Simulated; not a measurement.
# Hg2Y, a composed functional: a self-consistent calculation at fixed positions

Program: an electronic-structure code (development build), plane waves with its own PAW datasets. The cell is a known structure type with other elements put in, at an estimated volume. It was generated, and needn't be a real material.

## Input

Lengths are in Å, energies in eV and positions fractional. Keys for the starting density, mixing and convergence are left out.

```yaml
crystal:
  lattice:
    - [4.912658, 0.0, 0.0]
    - [-2.456329, 4.25449, 0.0]
    - [0.0, 0.0, 3.522985]
  atoms:
    - { symbol: Hg, position: [0.3333, 0.6667, 0.4783] }
    - { symbol: Hg, position: [0.6667, 0.3333, 0.5217] }
    - { symbol: "Y", position: [0.0, 0.0, 0.0] }
kpoints:
  mp_grid: { grid: [3, 3, 3], shift: [0, 0, 0] }
magnetization:
  spin_polarized: false
scf:
  occupations: { method: gaussian, width: 0.0408 }
hamiltonian:
  pseudopotentials: { kind: paw }
  xc:
    exchange: pbe
    correlation: pbe
    exx: { coeff: 0.481, omega: 0.209 }
basis:
  ecutwfc: 420
```

## Result

The hybrid ran on the mesh above. Its free energy and density were then corrected to a 4×4×5 mesh, by adding the change that a PBE run showed between the two meshes.

- Free energy: -31494.6618 eV per cell, -10498.2206 eV per atom (its zero depends on the PAW datasets)
- Valence electrons: 51
- k-points at the start of the run: 10
- Spin: not polarised

Electrons near each atom are the smooth valence density's integral over a sphere (radii in Å: Hg 1.40, Y 1.40). The spheres may overlap, only waves up to 11 Å⁻¹ are summed, and the values aren't ionic charges.

| Atom | Electrons |
|---|---|
| Hg 1 | 18.69 |
| Hg 2 | 18.69 |
| Y 3 | 8.65 |

Long-wave Fourier components of the smooth valence density, as its integral over the cell times exp(-iG·r), in electrons:

| h k l | d, Å | Re | Im |
|---|---|---|---|
| 0 1 0 | 4.255 | -8.51 | 0.00 |
| 1 0 0 | 4.255 | -8.51 | 0.00 |
| 1 -1 0 | 4.255 | -8.53 | 0.00 |
| 0 0 1 | 3.523 | -22.0 | 0.00 |
| 0 1 1 | 2.713 | 18.5 | 0.00 |
| 0 1 -1 | 2.713 | 13.1 | 0.00 |
| 1 0 1 | 2.713 | 13.1 | 0.00 |
| 1 0 -1 | 2.713 | 18.5 | 0.00 |
| 1 -1 1 | 2.713 | 18.5 | 0.00 |
| 1 -1 -1 | 2.713 | 13.1 | 0.00 |
| 1 1 0 | 2.456 | 24.4 | 0.00 |
| 1 -2 0 | 2.456 | 24.4 | 0.00 |
| 2 -1 0 | 2.456 | 24.4 | 0.00 |
| 0 2 0 | 2.127 | -5.25 | 0.00 |

This state isn't known to be the ground state.
